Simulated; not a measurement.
# Mo2SnO8CsSe, r2SCAN: a self-consistent calculation at fixed positions

Program: an electronic-structure code (development build), plane waves with its own PAW datasets. The cell is a crystal's, with a point defect. It was generated, and needn't be a real material.

## Input

Lengths are in Å, energies in eV and positions fractional. Keys for the starting density, mixing and convergence are left out.

```yaml
crystal:
  lattice:
    - [6.44267, 0.002162, -0.022077]
    - [-3.219463, 5.322604, 0.025296]
    - [-0.028932, 0.021574, 8.373963]
  atoms:
    - { symbol: Mo, position: [0.320332, 0.65921, 0.242904] }
    - { symbol: Mo, position: [0.670729, 0.332681, 0.760465] }
    - { symbol: Sn, position: [0.011434, 0.030581, 0.005955] }
    - { symbol: O, position: [0.339814, 0.691584, 0.470818] }
    - { symbol: O, position: [0.663603, 0.33125, 0.511127] }
    - { symbol: Cs, position: [0.032582, 0.01065, 0.499695] }
    - { symbol: O, position: [0.149114, 0.301505, 0.191488] }
    - { symbol: O, position: [0.689044, 0.859017, 0.159983] }
    - { symbol: O, position: [0.107844, 0.813675, 0.167169] }
    - { symbol: O, position: [0.315908, 0.166368, 0.840723] }
    - { symbol: O, position: [0.848244, 0.719959, 0.835149] }
    - { symbol: O, position: [0.850946, 0.122422, 0.831196] }
    - { symbol: Se, position: [0.683081, 0.380095, 0.193189] }
kpoints:
  mp_grid: { grid: [3, 4, 2], shift: [0.0, 0.0, 0.0] }
magnetization:
  spin_polarized: false
scf:
  occupations: { method: tetrahedron }
  lower_state_search: "off"
hamiltonian:
  pseudopotentials: { kind: paw }
  xc: r2scan
total_charge: -2
basis:
  ecutwfc: 500
```

## Result

- Free energy: -31668.0493 eV per cell, -2436.0038 eV per atom (its zero depends on the PAW datasets)
- Valence electrons: 117
- k-points at the start of the run: 14
- Spin: not polarised

Electrons near each atom are the smooth valence density's integral over a sphere (radii in Å: Mo 1.40, Sn 1.40, O 0.95, Cs 1.40, Se 1.40). The spheres may overlap, only waves up to 11 Å⁻¹ are summed, and the values aren't ionic charges.

| Atom | Electrons |
|---|---|
| Mo 1 | 12.60 |
| Mo 2 | 12.25 |
| Sn 3 | 12.32 |
| O 4 | 5.55 |
| O 5 | 5.46 |
| Cs 6 | 6.72 |
| O 7 | 5.67 |
| O 8 | 5.56 |
| O 9 | 5.56 |
| O 10 | 5.59 |
| O 11 | 5.56 |
| O 12 | 5.61 |
| Se 13 | 14.75 |

Long-wave Fourier components of the smooth valence density, as its integral over the cell times exp(-iG·r), in electrons:

| h k l | d, Å | Re | Im |
|---|---|---|---|
| 0 0 1 | 8.374 | 17.4 | -15.8 |
| 1 0 0 | 5.514 | 5.44 | 12.0 |
| 1 -1 0 | 5.510 | 5.71 | -12.3 |
| 0 1 0 | 5.324 | 0.38 | -11.3 |
| 1 -1 -1 | 4.621 | 1.11 | -8.12 |
| 1 0 -1 | 4.612 | 26.7 | 2.57 |
| 1 0 1 | 4.598 | -1.70 | 9.25 |
| 1 -1 1 | 4.585 | 26.4 | 3.25 |
| 0 1 1 | 4.503 | 26.2 | 6.95 |
| 0 1 -1 | 4.482 | -5.01 | -15.1 |
| 0 0 2 | 4.187 | -20.5 | -6.48 |
| 1 -1 -2 | 3.348 | 16.4 | 3.53 |
| 1 0 -2 | 3.340 | 9.62 | -9.77 |
| 1 0 2 | 3.329 | 16.4 | -6.98 |

This state isn't known to be the ground state.
